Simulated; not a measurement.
# Tm2Se2, PBE +U: a self-consistent calculation at fixed positions

Program: an electronic-structure code (development build), plane waves with its own PAW datasets. The cell matches entry 1538171 of the Crystallography Open Database, at 1.022 times its volume per atom.

## Input

Lengths are in Å, energies in eV and positions fractional. Keys for the starting density, mixing and convergence are left out.

```yaml
crystal:
  lattice:
    - [2.84019235, 2.84019235, 5.6803847]
    - [5.6803847, 2.84019235, 2.84019235]
    - [2.84019235, 5.6803847, 2.84019235]
  atoms:
    - { symbol: Tm, position: [0.25, 0.25, 0.25], spin: 2.0 }
    - { symbol: Tm, position: [0.75, 0.75, 0.75], spin: 2.0 }
    - { symbol: Se, position: [0.0, 0.0, 0.0], spin: 0.0 }
    - { symbol: Se, position: [0.5, 0.5, 0.5], spin: 0.0 }
kpoints:
  mp_grid: { grid: [5, 5, 5], shift: [0.5, 0.5, 0.5] }
magnetization:
  spin_polarized: true
scf:
  occupations: { method: fermi_dirac }
hamiltonian:
  pseudopotentials: { kind: paw }
  xc: pbe
  hubbard: { projectors: atomic, sites: [{ species: Tm, l: f, u_eff: 2.88 }] }
basis:
  ecutwfc: 420
```

## Result

- Free energy: -36768.2825 eV per cell, -9192.0706 eV per atom (its zero depends on the PAW datasets)
- Energy extrapolated to zero smearing: -36768.2459 eV per cell
- Valence electrons: 78
- k-points at the start of the run: 19
- Spin: collinear
- Total spin moment of the cell: about 2.2 μB

Electrons near each atom are the smooth valence density's integral over a sphere (radii in Å: Tm 1.40, Se 1.40). The spheres may overlap, only waves up to 11 Å⁻¹ are summed, and the values aren't ionic charges. The spin moments are the program's own, from other spheres that don't overlap.

| Atom | Electrons | Spin moment, μB |
|---|---|---|
| Tm 1 | 20.89 | 1.12 |
| Tm 2 | 20.89 | 1.12 |
| Se 3 | 15.20 | 0.00 |
| Se 4 | 15.20 | 0.00 |

Long-wave Fourier components of the smooth valence density, as its integral over the cell times exp(-iG·r), in electrons:

| h k l | d, Å | Re | Im |
|---|---|---|---|
| 2 2 2 | 3.280 | -10.1 | 0.00 |
| 0 1 1 | 3.280 | -10.1 | 0.00 |
| 1 0 1 | 3.280 | -10.1 | 0.00 |
| 1 1 0 | 3.280 | -10.1 | 0.00 |
| 1 1 2 | 2.840 | 51.8 | 0.00 |
| 1 2 1 | 2.840 | 51.8 | 0.00 |
| 2 1 1 | 2.840 | 51.8 | 0.00 |
| 3 2 3 | 2.008 | 39.0 | 0.00 |
| 3 3 2 | 2.008 | 39.0 | 0.00 |
| 0 1 -1 | 2.008 | 39.0 | 0.00 |
| 1 0 -1 | 2.008 | 39.0 | 0.00 |
| 1 -1 0 | 2.008 | 39.0 | 0.00 |
| 2 3 3 | 2.008 | 39.0 | 0.00 |
| 3 4 3 | 1.713 | -6.68 | 0.00 |

This state isn't known to be the ground state. An open f shell has many self-consistent states, and a run often ends in a higher one.
